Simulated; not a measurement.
# Dy4As4Te4, PBE: a self-consistent calculation at fixed positions

Program: an electronic-structure code (development build), plane waves with its own PAW datasets. The cell matches entry 4321153 of the Crystallography Open Database, at 1.043 times its volume per atom.

## Input

Lengths are in Å, energies in eV and positions fractional. Keys for the starting density, mixing and convergence are left out.

```yaml
crystal:
  lattice:
    - [7.600899, 0.0, 0.0]
    - [0.0, 4.08141, 0.0]
    - [0.0, 0.0, 9.967541]
  atoms:
    - { symbol: Dy, position: [0.22995, 0.25, 0.34109] }
    - { symbol: Dy, position: [0.27005, 0.75, 0.84109] }
    - { symbol: Dy, position: [0.72995, 0.25, 0.15891] }
    - { symbol: Dy, position: [0.77005, 0.75, 0.65891] }
    - { symbol: As, position: [0.09664, 0.25, 0.03949] }
    - { symbol: As, position: [0.40336, 0.75, 0.53949] }
    - { symbol: As, position: [0.59664, 0.25, 0.46051] }
    - { symbol: As, position: [0.90336, 0.75, 0.96051] }
    - { symbol: Te, position: [0.08512, 0.25, 0.64832] }
    - { symbol: Te, position: [0.41488, 0.75, 0.14832] }
    - { symbol: Te, position: [0.58512, 0.25, 0.85168] }
    - { symbol: Te, position: [0.91488, 0.75, 0.35168] }
kpoints:
  mp_grid: { grid: [3, 5, 2], shift: [0.0, 0.0, 0.5] }
magnetization:
  spin_polarized: false
scf:
  occupations: { method: fermi_dirac }
  lower_state_search: "off"
hamiltonian:
  pseudopotentials: { kind: paw }
  xc: pbe
basis:
  ecutwfc: 420
```

## Result

- Free energy: -89764.6233 eV per cell, -7480.3853 eV per atom (its zero depends on the PAW datasets)
- Energy extrapolated to zero smearing: -89763.0806 eV per cell
- Valence electrons: 204
- k-points at the start of the run: 6
- Spin: not polarised

Electrons near each atom are the smooth valence density's integral over a sphere (radii in Å: Dy 1.40, As 1.40, Te 1.40). The spheres may overlap, only waves up to 11 Å⁻¹ are summed, and the values aren't ionic charges.

| Atom | Electrons |
|---|---|
| Dy 1 | 17.87 |
| Dy 2 | 17.87 |
| Dy 3 | 17.87 |
| Dy 4 | 17.87 |
| As 5 | 13.97 |
| As 6 | 13.97 |
| As 7 | 13.97 |
| As 8 | 13.97 |
| Te 9 | 14.18 |
| Te 10 | 14.18 |
| Te 11 | 14.18 |
| Te 12 | 14.18 |

Long-wave Fourier components of the smooth valence density, as its integral over the cell times exp(-iG·r), in electrons:

| h k l | d, Å | Re | Im |
|---|---|---|---|
| 1 0 1 | 6.044 | 9.58 | 0.00 |
| 1 0 -1 | 6.044 | 9.58 | 0.00 |
| 0 0 2 | 4.984 | 2.65 | 0.00 |
| 1 0 2 | 4.168 | 19.1 | 0.00 |
| 1 0 -2 | 4.168 | -19.1 | 0.00 |
| 2 0 0 | 3.800 | -18.9 | 0.00 |
| 0 1 1 | 3.777 | -24.2 | 0.00 |
| 0 1 -1 | 3.777 | 24.2 | 0.00 |
| 2 0 1 | 3.551 | 8.38 | 0.00 |
| 2 0 -1 | 3.551 | -8.38 | 0.00 |
| 1 1 1 | 3.382 | 18.0 | 0.00 |
| 1 1 -1 | 3.382 | 18.0 | 0.00 |
| 1 -1 1 | 3.382 | -18.0 | 0.00 |
| 1 -1 -1 | 3.382 | -18.0 | 0.00 |

This state isn't known to be the ground state.
